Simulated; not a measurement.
# Si2Sr2, a composed functional: a self-consistent calculation at fixed positions

Program: an electronic-structure code (development build), plane waves with its own PAW datasets. The cell is a known structure type with other elements put in, at an estimated volume. It was generated, and needn't be a real material.

## Input

Lengths are in Å, energies in eV and positions fractional. Keys for the starting density, mixing and convergence are left out.

```yaml
crystal:
  lattice:
    - [4.81191, 0.0, 0.0]
    - [2.405955, -5.727932, 0.0]
    - [0.0, 0.0, -3.906093]
  atoms:
    - { symbol: Si, position: [0.558, 0.884, 0.25] }
    - { symbol: Si, position: [0.442, 0.116, 0.75] }
    - { symbol: Sr, position: [0.858, 0.284, 0.25] }
    - { symbol: Sr, position: [0.142, 0.716, 0.75] }
kpoints:
  mp_grid: { grid: [3, 2, 3], shift: [0, 0, 0] }
magnetization:
  spin_polarized: false
scf:
  occupations: { method: fermi_dirac, width: 0.0205 }
hamiltonian:
  pseudopotentials: { kind: paw }
  xc:
    exchange: pbe
    correlation: pbe
    exx: { coeff: 0.232, omega: 0.307 }
basis:
  ecutwfc: 420
```

## Result

The hybrid ran on the mesh above. Its free energy and density were then corrected to a 4×3×5 mesh, by adding the change that a PBE run showed between the two meshes.

- Free energy: -8367.4628 eV per cell, -2091.8657 eV per atom (its zero depends on the PAW datasets)
- Valence electrons: 28
- k-points at the start of the run: 8
- Spin: not polarised

Electrons near each atom are the smooth valence density's integral over a sphere (radii in Å: Si 1.40, Sr 1.40). The spheres may overlap, only waves up to 11 Å⁻¹ are summed, and the values aren't ionic charges.

| Atom | Electrons |
|---|---|
| Si 1 | 3.40 |
| Si 2 | 3.40 |
| Sr 3 | 8.07 |
| Sr 4 | 8.07 |

Long-wave Fourier components of the smooth valence density, as its integral over the cell times exp(-iG·r), in electrons:

| h k l | d, Å | Re | Im |
|---|---|---|---|
| 0 1 0 | 5.728 | 1.18 | 0.00 |
| 1 0 0 | 4.436 | 4.06 | 0.00 |
| 1 1 0 | 4.436 | 4.06 | 0.00 |
| 0 1 1 | 3.227 | -7.75 | 0.00 |
| 0 1 -1 | 3.227 | 7.75 | 0.00 |
| 1 2 0 | 2.991 | -9.17 | 0.00 |
| 1 -1 0 | 2.991 | -9.17 | 0.00 |
| 1 0 1 | 2.932 | 7.81 | 0.00 |
| 1 0 -1 | 2.932 | -7.81 | 0.00 |
| 1 1 1 | 2.932 | -7.81 | 0.00 |
| 1 1 -1 | 2.932 | 7.81 | 0.00 |
| 0 2 0 | 2.864 | -8.02 | 0.00 |
| 2 1 0 | 2.406 | 7.30 | 0.00 |
| 1 2 1 | 2.375 | -3.49 | 0.00 |

This state isn't known to be the ground state.
